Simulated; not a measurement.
# Cs2Pd4F10, PBE: a self-consistent calculation at fixed positions

Program: an electronic-structure code (development build), plane waves with its own PAW datasets. The cell is a slab in vacuum. It was generated, and needn't be a real material.

## Input

Lengths are in Å, energies in eV and positions fractional. Keys for the starting density, mixing and convergence are left out.

```yaml
crystal:
  lattice:
    - [10.276797, 0.0, 0.0]
    - [0.979471, -7.393798, 0.0]
    - [0.0, 0.0, 19.47959756]
  atoms:
    - { symbol: Cs, position: [0.301315, 0.581594, 0.5621945] }
    - { symbol: Cs, position: [0.056554, 0.089838, 0.55373707] }
    - { symbol: Pd, position: [0.674171, 0.349615, 0.5517271] }
    - { symbol: Pd, position: [0.398145, 0.131596, 0.438986] }
    - { symbol: Pd, position: [0.654567, 0.843663, 0.54482284] }
    - { symbol: Pd, position: [0.874445, 0.598936, 0.46795427] }
    - { symbol: F, position: [0.226733, 0.887034, 0.44820718] }
    - { symbol: F, position: [0.517104, 0.316517, 0.46793103] }
    - { symbol: F, position: [0.958271, 0.845298, 0.4378055] }
    - { symbol: F, position: [0.564557, 0.909673, 0.47150778] }
    - { symbol: F, position: [0.589753, 0.62701, 0.55911142] }
    - { symbol: F, position: [0.998655, 0.553877, 0.53982756] }
    - { symbol: F, position: [0.800027, 0.394347, 0.47558302] }
    - { symbol: F, position: [0.229285, 0.318022, 0.45355589] }
    - { symbol: F, position: [0.751823, 0.048597, 0.53799551] }
    - { symbol: F, position: [0.314746, 0.137399, 0.56012682] }
kpoints:
  mp_grid: { grid: [2, 3, 1], shift: [0.0, 0.5, 0.0] }
magnetization:
  spin_polarized: false
scf:
  occupations: { method: fermi_dirac }
hamiltonian:
  pseudopotentials: { kind: paw }
  xc: pbe
basis:
  ecutwfc: 420
efield:
  axis: 3
  dipole_correction: true
```

## Result

- Free energy: -47305.5714 eV per cell, -2956.5982 eV per atom (its zero depends on the PAW datasets)
- Energy extrapolated to zero smearing: -47305.3744 eV per cell
- Valence electrons: 160
- k-points at the start of the run: 4
- Spin: not polarised

Electrons near each atom are the smooth valence density's integral over a sphere (radii in Å: Cs 1.40, Pd 1.40, F 0.96). The spheres may overlap, only waves up to 11 Å⁻¹ are summed, and the values aren't ionic charges.

| Atom | Electrons |
|---|---|
| Cs 1 | 6.67 |
| Cs 2 | 6.68 |
| Pd 3 | 16.98 |
| Pd 4 | 16.76 |
| Pd 5 | 18.00 |
| Pd 6 | 17.47 |
| F 7 | 6.53 |
| F 8 | 6.62 |
| F 9 | 6.55 |
| F 10 | 6.78 |
| F 11 | 6.75 |
| F 12 | 6.66 |
| F 13 | 6.76 |
| F 14 | 6.58 |
| F 15 | 6.67 |
| F 16 | 6.59 |

Long-wave Fourier components of the smooth valence density, as its integral over the cell times exp(-iG·r), in electrons:

| h k l | d, Å | Re | Im |
|---|---|---|---|
| 0 0 1 | 19.480 | -151 | 4.23 |
| 1 0 0 | 10.188 | -18.2 | 23.1 |
| 0 0 2 | 9.740 | 126 | -7.08 |
| 1 0 1 | 9.028 | 7.88 | -26.7 |
| 1 0 -1 | 9.028 | 25.7 | -19.8 |
| 0 1 0 | 7.394 | 0.85 | -5.55 |
| 1 0 2 | 7.040 | 3.73 | 29.9 |
| 1 0 -2 | 7.040 | -29.6 | 17.0 |
| 0 1 1 | 6.913 | -1.59 | 0.52 |
| 0 1 -1 | 6.913 | 1.21 | 9.41 |
| 0 0 3 | 6.493 | -89.6 | 7.70 |
| 1 1 0 | 6.397 | -31.7 | -0.66 |
| 1 1 1 | 6.077 | 34.8 | 9.71 |
| 1 1 -1 | 6.077 | 26.4 | -8.28 |

This state isn't known to be the ground state.
